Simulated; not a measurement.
# GaBaAg2Se4, PBE: a self-consistent calculation at fixed positions

Program: an electronic-structure code (development build), plane waves with its own PAW datasets. The cell is a known structure type with other elements put in, at an estimated volume. It was generated, and needn't be a real material.

## Input

Lengths are in Å, energies in eV and positions fractional. Keys for the starting density, mixing and convergence are left out.

```yaml
crystal:
  lattice:
    - [-3.577666, 3.681579, 4.183406]
    - [3.577666, -3.681579, 4.183406]
    - [3.577666, 3.681579, -4.183406]
  atoms:
    - { symbol: Ga, position: [0.5, 0.5, 0.0] }
    - { symbol: Ba, position: [0.0, 0.0, 0.0] }
    - { symbol: Ag, position: [0.7092, 0.2092, 0.5] }
    - { symbol: Ag, position: [0.2908, 0.7908, 0.5] }
    - { symbol: Se, position: [0.85125, 0.85325, 0.384] }
    - { symbol: Se, position: [0.46925, 0.46725, 0.616] }
    - { symbol: Se, position: [0.14875, 0.53275, 0.002] }
    - { symbol: Se, position: [0.53075, 0.14675, 0.998] }
kpoints:
  mp_grid: { grid: [3, 4, 4], shift: [0.0, 0.5, 0.5] }
magnetization:
  spin_polarized: false
scf:
  occupations: { method: fermi_dirac }
  lower_state_search: "off"
hamiltonian:
  pseudopotentials: { kind: paw }
  xc: pbe
basis:
  ecutwfc: 420
```

## Result

- Free energy: -46796.1105 eV per cell, -5849.5138 eV per atom (its zero depends on the PAW datasets)
- Energy extrapolated to zero smearing: -46796.0569 eV per cell
- Valence electrons: 125
- k-points at the start of the run: 24
- Spin: not polarised

Electrons near each atom are the smooth valence density's integral over a sphere (radii in Å: Ga 1.40, Ba 1.40, Ag 1.40, Se 1.40). The spheres may overlap, only waves up to 11 Å⁻¹ are summed, and the values aren't ionic charges.

| Atom | Electrons |
|---|---|
| Ga 1 | 12.27 |
| Ba 2 | 7.30 |
| Ag 3 | 17.93 |
| Ag 4 | 17.93 |
| Se 5 | 15.04 |
| Se 6 | 15.04 |
| Se 7 | 15.04 |
| Se 8 | 15.04 |

Long-wave Fourier components of the smooth valence density, as its integral over the cell times exp(-iG·r), in electrons:

| h k l | d, Å | Re | Im |
|---|---|---|---|
| 0 1 -1 | 5.527 | -23.9 | 0.00 |
| 1 0 0 | 5.527 | -23.9 | 0.00 |
| 0 1 0 | 5.438 | -6.67 | 0.00 |
| 1 0 -1 | 5.438 | -6.67 | 0.00 |
| 1 -1 0 | 5.131 | -7.86 | 0.00 |
| 0 0 1 | 5.131 | -7.86 | 0.00 |
| 1 1 -1 | 4.183 | -32.7 | 0.00 |
| 1 -1 1 | 3.682 | 7.04 | 0.00 |
| 1 -1 -1 | 3.578 | 5.99 | 0.00 |
| 0 2 -1 | 3.242 | 33.9 | -36.1 |
| 1 1 0 | 3.242 | 33.9 | 36.1 |
| 1 1 -2 | 3.242 | 33.9 | 36.1 |
| 2 0 -1 | 3.242 | 33.9 | -36.1 |
| 1 -2 1 | 3.049 | 6.95 | -23.6 |

This state isn't known to be the ground state.
